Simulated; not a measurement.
# In8Si4Zn4, r2SCAN: a self-consistent calculation at fixed positions

Program: an electronic-structure code (development build), plane waves with its own PAW datasets. The cell is a known structure type with other elements put in, then strained and with its atoms displaced. It was generated, and needn't be a real material.

## Input

Lengths are in Å, energies in eV and positions fractional. Keys for the starting density, mixing and convergence are left out.

```yaml
crystal:
  lattice:
    - [21.599644, 0.020591, -0.015663]
    - [0.003904, 4.122034, -0.012884]
    - [-0.003031, -0.013149, 4.193959]
  atoms:
    - { symbol: In, position: [0.327228, 0.276239, 0.756921] }
    - { symbol: In, position: [0.182039, 0.740361, 0.20723] }
    - { symbol: In, position: [0.818095, 0.24725, 0.777387] }
    - { symbol: In, position: [0.685239, 0.719879, 0.25599] }
    - { symbol: In, position: [0.001829, 0.230246, 0.205453] }
    - { symbol: In, position: [0.495303, 0.755384, 0.688088] }
    - { symbol: In, position: [0.503331, 0.262585, 0.283528] }
    - { symbol: In, position: [0.994615, 0.739063, 0.751887] }
    - { symbol: Si, position: [0.114574, 0.252361, 0.696727] }
    - { symbol: Si, position: [0.384836, 0.759852, 0.223304] }
    - { symbol: Si, position: [0.61552, 0.252587, 0.785454] }
    - { symbol: Si, position: [0.884971, 0.762574, 0.239771] }
    - { symbol: Zn, position: [0.250491, 0.229103, 0.224555] }
    - { symbol: Zn, position: [0.252319, 0.731869, 0.719176] }
    - { symbol: Zn, position: [0.748423, 0.242408, 0.298615] }
    - { symbol: Zn, position: [0.749462, 0.715271, 0.774325] }
kpoints:
  mp_grid: { grid: [1, 5, 4], shift: [0.0, 0.0, 0.5] }
magnetization:
  spin_polarized: false
scf:
  occupations: { method: fermi_dirac }
  lower_state_search: "off"
hamiltonian:
  pseudopotentials: { kind: paw }
  xc: r2scan
basis:
  ecutwfc: 500
```

## Result

- Free energy: -60743.3027 eV per cell, -3796.4564 eV per atom (its zero depends on the PAW datasets)
- Energy extrapolated to zero smearing: -60743.1843 eV per cell
- Valence electrons: 168
- k-points at the start of the run: 10
- Spin: not polarised

Electrons near each atom are the smooth valence density's integral over a sphere (radii in Å: In 1.40, Si 1.40, Zn 1.40). The spheres may overlap, only waves up to 11 Å⁻¹ are summed, and the values aren't ionic charges.

| Atom | Electrons |
|---|---|
| In 1 | 11.53 |
| In 2 | 11.61 |
| In 3 | 11.62 |
| In 4 | 11.67 |
| In 5 | 11.43 |
| In 6 | 11.48 |
| In 7 | 11.48 |
| In 8 | 11.43 |
| Si 9 | 2.72 |
| Si 10 | 2.77 |
| Si 11 | 2.71 |
| Si 12 | 2.75 |
| Zn 13 | 11.38 |
| Zn 14 | 11.37 |
| Zn 15 | 11.51 |
| Zn 16 | 11.52 |

Long-wave Fourier components of the smooth valence density, as its integral over the cell times exp(-iG·r), in electrons:

| h k l | d, Å | Re | Im |
|---|---|---|---|
| 1 0 0 | 21.600 | -0.77 | 0.62 |
| 2 0 0 | 10.800 | -26.9 | 2.09 |
| 3 0 0 | 7.200 | 1.26 | -2.18 |
| 4 0 0 | 5.400 | 66.9 | 1.85 |
| 5 0 0 | 4.320 | -0.23 | 3.59 |
| 0 0 1 | 4.194 | -0.15 | 0.19 |
| 0 1 0 | 4.122 | -4.93 | -0.15 |
| 1 0 -1 | 4.118 | 9.16 | -2.20 |
| 1 0 1 | 4.116 | 8.87 | -1.83 |
| 1 1 0 | 4.050 | 2.94 | -0.82 |
| 1 -1 0 | 4.048 | 1.52 | -2.06 |
| 2 0 -1 | 3.911 | 19.1 | -0.20 |
| 2 0 1 | 3.908 | -26.3 | 0.93 |
| 2 1 0 | 3.853 | 22.3 | -0.01 |

This state isn't known to be the ground state.
